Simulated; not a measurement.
# CdC2O6, PBE: a self-consistent calculation at fixed positions

Program: an electronic-structure code (development build), plane waves with its own PAW datasets. The cell is a crystal's, with a point defect. It was generated, and needn't be a real material.

## Input

Lengths are in Å, energies in eV and positions fractional. Keys for the starting density, mixing and convergence are left out.

```yaml
crystal:
  lattice:
    - [2.412331, 4.176561, -0.000246]
    - [-2.40388, 4.171681, 0.005001]
    - [-0.00861, -2.779712, 5.308358]
  atoms:
    - { symbol: Cd, position: [0.492926, 0.496554, 0.506154] }
    - { symbol: C, position: [0.233955, 0.250207, 0.740326] }
    - { symbol: C, position: [0.73541, 0.762141, 0.239632] }
    - { symbol: O, position: [0.488359, 0.997645, 0.748354] }
    - { symbol: O, position: [0.249758, 0.522679, 0.759891] }
    - { symbol: O, position: [0.979068, 0.265268, 0.745703] }
    - { symbol: O, position: [0.463685, 0.01876, 0.22963] }
    - { symbol: O, position: [0.737815, 0.4992, 0.234249] }
    - { symbol: O, position: [0.036576, 0.7523, 0.256627] }
kpoints:
  mp_grid: { grid: [5, 5, 4], shift: [0.0, 0.0, 0.5] }
magnetization:
  spin_polarized: false
scf:
  occupations: { method: fermi_dirac }
  lower_state_search: "off"
hamiltonian:
  pseudopotentials: { kind: paw }
  xc: pbe
basis:
  ecutwfc: 420
```

## Result

- Free energy: -12153.9492 eV per cell, -1350.4388 eV per atom (its zero depends on the PAW datasets)
- Energy extrapolated to zero smearing: -12153.8726 eV per cell
- Valence electrons: 64
- k-points at the start of the run: 50
- Spin: not polarised

Electrons near each atom are the smooth valence density's integral over a sphere (radii in Å: Cd 1.40, C 1.06, O 0.95). The spheres may overlap, only waves up to 11 Å⁻¹ are summed, and the values aren't ionic charges.

| Atom | Electrons |
|---|---|
| Cd 1 | 18.75 |
| C 2 | 6.51 |
| C 3 | 5.81 |
| O 4 | 5.96 |
| O 5 | 5.82 |
| O 6 | 6.00 |
| O 7 | 5.86 |
| O 8 | 5.88 |
| O 9 | 5.70 |

Long-wave Fourier components of the smooth valence density, as its integral over the cell times exp(-iG·r), in electrons:

| h k l | d, Å | Re | Im |
|---|---|---|---|
| 0 0 1 | 5.310 | -15.9 | 0.73 |
| 1 0 0 | 4.038 | -15.9 | -2.75 |
| 1 1 -1 | 4.037 | -16.1 | -1.15 |
| 0 1 0 | 4.035 | -15.7 | -0.15 |
| 1 0 -1 | 3.700 | 1.99 | 0.83 |
| 1 1 0 | 3.699 | 2.90 | -0.42 |
| 0 1 -1 | 3.689 | 1.59 | 1.71 |
| 0 1 1 | 2.883 | 24.1 | -0.59 |
| 1 0 1 | 2.880 | 22.4 | 1.04 |
| 1 1 -2 | 2.880 | 25.2 | 1.35 |
| 0 0 2 | 2.655 | -15.1 | -2.68 |
| 1 0 -2 | 2.534 | -12.6 | -1.08 |
| 1 1 1 | 2.534 | -12.2 | -1.18 |
| 0 1 -2 | 2.528 | -10.9 | -0.51 |

This state isn't known to be the ground state.
